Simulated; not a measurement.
# Be2Ge, r2SCAN: a self-consistent calculation at fixed positions

Program: an electronic-structure code (development build), plane waves with its own PAW datasets. The cell is a known structure type with other elements put in, then strained and with its atoms displaced. It was generated, and needn't be a real material.

## Input

Lengths are in Å, energies in eV and positions fractional. Keys for the starting density, mixing and convergence are left out.

```yaml
crystal:
  lattice:
    - [3.067363, -0.020891, 0.015753]
    - [-1.551774, 2.67775, -0.024217]
    - [0.017996, -0.021555, 3.516886]
  atoms:
    - { symbol: Be, position: [0.325385, 0.691272, 0.506053] }
    - { symbol: Be, position: [0.657284, 0.347981, 0.47396] }
    - { symbol: Ge, position: [0.005974, 0.008346, 0.008504] }
kpoints:
  mp_grid: { grid: [7, 7, 5], shift: [0.5, 0.5, 0.0] }
magnetization:
  spin_polarized: false
scf:
  occupations: { method: cold, width: 0.0122 }
  lower_state_search: "off"
hamiltonian:
  pseudopotentials: { kind: paw }
  xc: r2scan
basis:
  ecutwfc: 500
```

## Result

- Free energy: -4485.9732 eV per cell, -1495.3244 eV per atom (its zero depends on the PAW datasets)
- Energy extrapolated to zero smearing: -4485.9731 eV per cell
- Valence electrons: 18
- k-points at the start of the run: 123
- Spin: not polarised

Electrons near each atom are the smooth valence density's integral over a sphere (radii in Å: Be 1.31, Ge 1.40). The spheres may overlap, only waves up to 11 Å⁻¹ are summed, and the values aren't ionic charges.

| Atom | Electrons |
|---|---|
| Be 1 | 2.81 |
| Be 2 | 2.82 |
| Ge 3 | 13.26 |

Long-wave Fourier components of the smooth valence density, as its integral over the cell times exp(-iG·r), in electrons:

| h k l | d, Å | Re | Im |
|---|---|---|---|
| 0 0 1 | 3.517 | 8.64 | -0.69 |
| 1 -1 0 | 2.675 | 8.55 | 0.04 |
| 0 1 0 | 2.667 | 8.56 | -0.42 |
| 1 0 0 | 2.643 | 8.49 | -0.36 |
| 1 -1 1 | 2.144 | 7.82 | -0.26 |
| 0 1 -1 | 2.138 | 7.83 | -0.03 |
| 1 0 1 | 2.116 | 7.74 | -0.67 |
| 1 -1 -1 | 2.114 | 7.75 | 0.53 |
| 0 1 1 | 2.113 | 7.66 | -0.80 |
| 1 0 -1 | 2.110 | 7.71 | 0.11 |
| 0 0 2 | 1.758 | 6.37 | -0.68 |
| 1 -2 0 | 1.547 | 5.57 | 0.32 |
| 2 -1 0 | 1.534 | 5.53 | -0.18 |
| 1 1 0 | 1.529 | 5.50 | -0.50 |

This state isn't known to be the ground state.
